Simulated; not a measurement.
# YRu2C2, RPBE: a self-consistent calculation at fixed positions

Program: an electronic-structure code (development build), plane waves with its own PAW datasets. The cell is a known structure type with other elements put in, then strained and with its atoms displaced. It was generated, and needn't be a real material.

## Input

Lengths are in Å, energies in eV and positions fractional. Keys for the starting density, mixing and convergence are left out.

```yaml
crystal:
  lattice:
    - [0.064157, 3.846306, -0.034457]
    - [3.831563, 0.064157, 0.053725]
    - [1.885316, 1.995345, -4.469012]
  atoms:
    - { symbol: "Y", position: [0.919666, 0.023466, 0.015149] }
    - { symbol: Ru, position: [0.674235, 0.168501, 0.551595] }
    - { symbol: Ru, position: [0.23394, 0.769053, 0.507289] }
    - { symbol: C, position: [0.368282, 0.39668, 0.217595] }
    - { symbol: C, position: [0.611813, 0.608244, 0.755947] }
kpoints:
  mp_grid: { grid: [5, 5, 4], shift: [0.5, 0.0, 0.0] }
magnetization:
  spin_polarized: false
scf:
  occupations: { method: fermi_dirac }
  lower_state_search: "off"
hamiltonian:
  pseudopotentials: { kind: paw }
  xc: rpbe
basis:
  ecutwfc: 420
```

## Result

- Free energy: -16129.7777 eV per cell, -3225.9555 eV per atom (its zero depends on the PAW datasets)
- Energy extrapolated to zero smearing: -16129.7372 eV per cell
- Valence electrons: 51
- k-points at the start of the run: 51
- Spin: not polarised

Electrons near each atom are the smooth valence density's integral over a sphere (radii in Å: Y 1.40, Ru 1.40, C 1.06). The spheres may overlap, only waves up to 11 Å⁻¹ are summed, and the values aren't ionic charges.

| Atom | Electrons |
|---|---|
| Y 1 | 9.08 |
| Ru 2 | 15.59 |
| Ru 3 | 15.50 |
| C 4 | 3.47 |
| C 5 | 3.71 |

Long-wave Fourier components of the smooth valence density, as its integral over the cell times exp(-iG·r), in electrons:

| h k l | d, Å | Re | Im |
|---|---|---|---|
| 0 0 1 | 4.477 | -16.2 | 3.94 |
| 0 1 0 | 3.557 | 8.84 | 0.45 |
| 1 0 1 | 3.557 | 2.70 | 2.06 |
| 1 0 0 | 3.509 | -2.36 | 1.59 |
| 0 1 1 | 3.485 | -1.59 | -1.78 |
| 1 1 1 | 2.760 | -7.18 | -3.17 |
| 1 -1 0 | 2.668 | -9.47 | 1.54 |
| 0 1 -1 | 2.387 | -0.61 | -2.85 |
| 1 0 2 | 2.379 | 6.72 | 1.46 |
| 1 1 0 | 2.357 | 15.4 | 7.39 |
| 1 1 2 | 2.342 | 18.2 | 2.35 |
| 1 0 -1 | 2.337 | 9.16 | 4.22 |
| 1 -1 1 | 2.326 | 17.8 | 0.77 |
| 0 1 2 | 2.322 | 5.96 | -1.01 |

This state isn't known to be the ground state.
